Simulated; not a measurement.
# YCs3F6, r2SCAN: a self-consistent calculation at fixed positions

Program: an electronic-structure code (development build), plane waves with its own PAW datasets. The cell is disordered. It was generated, and needn't be a real material.

## Input

Lengths are in Å, energies in eV and positions fractional. Keys for the starting density, mixing and convergence are left out.

```yaml
crystal:
  lattice:
    - [5.046305, -0.556082, -0.98288]
    - [-0.123335, 6.592581, -0.581753]
    - [-0.363669, 0.900457, 7.426298]
  atoms:
    - { symbol: "Y", position: [0.589591, 0.902476, 0.511122] }
    - { symbol: Cs, position: [0.209811, 0.220706, 0.720067] }
    - { symbol: F, position: [0.075206, 0.228005, 0.325807] }
    - { symbol: F, position: [0.747205, 0.042437, 0.834085] }
    - { symbol: F, position: [0.720867, 0.311279, 0.972981] }
    - { symbol: F, position: [0.892864, 0.082963, 0.065104] }
    - { symbol: F, position: [0.083162, 0.915555, 0.294897] }
    - { symbol: F, position: [0.076841, 0.640653, 0.573942] }
    - { symbol: Cs, position: [0.594003, 0.411234, 0.306721] }
    - { symbol: Cs, position: [0.027697, 0.695786, 0.961322] }
kpoints:
  mp_grid: { grid: [4, 3, 3], shift: [0.5, 0.5, 0.0] }
magnetization:
  spin_polarized: false
scf:
  occupations: { method: methfessel_paxton, width: 0.2444 }
  lower_state_search: "off"
hamiltonian:
  pseudopotentials: { kind: paw }
  xc: r2scan
basis:
  ecutwfc: 500
```

## Result

- Free energy: -25774.7963 eV per cell, -2577.4796 eV per atom (its zero depends on the PAW datasets)
- Energy extrapolated to zero smearing: -25774.7831 eV per cell
- Valence electrons: 80
- k-points at the start of the run: 18
- Spin: not polarised

Electrons near each atom are the smooth valence density's integral over a sphere (radii in Å: Y 1.40, Cs 1.40, F 0.96). The spheres may overlap, only waves up to 11 Å⁻¹ are summed, and the values aren't ionic charges.

| Atom | Electrons |
|---|---|
| Y 1 | 8.55 |
| Cs 2 | 6.70 |
| F 3 | 6.68 |
| F 4 | 6.67 |
| F 5 | 6.68 |
| F 6 | 6.60 |
| F 7 | 6.63 |
| F 8 | 6.65 |
| Cs 9 | 6.68 |
| Cs 10 | 6.70 |

Long-wave Fourier components of the smooth valence density, as its integral over the cell times exp(-iG·r), in electrons:

| h k l | d, Å | Re | Im |
|---|---|---|---|
| 0 0 1 | 7.254 | -0.64 | -2.66 |
| 0 1 0 | 6.580 | 12.5 | -8.55 |
| 1 0 0 | 4.982 | 17.3 | 8.34 |
| 0 1 1 | 4.890 | -1.48 | -9.14 |
| 0 1 -1 | 4.857 | 3.72 | -9.56 |
| 1 0 -1 | 4.681 | 8.30 | 17.3 |
| 1 -1 0 | 4.186 | -2.10 | 3.42 |
| 1 -1 -1 | 4.012 | 3.08 | 7.52 |
| 1 1 0 | 3.788 | 9.60 | 7.90 |
| 1 0 1 | 3.702 | 1.87 | 8.24 |
| 1 1 -1 | 3.643 | 28.8 | 17.4 |
| 0 0 2 | 3.627 | 4.66 | 8.55 |
| 1 0 -2 | 3.352 | 2.22 | 12.5 |
| 1 -1 1 | 3.333 | -6.61 | -11.3 |

This state isn't known to be the ground state.
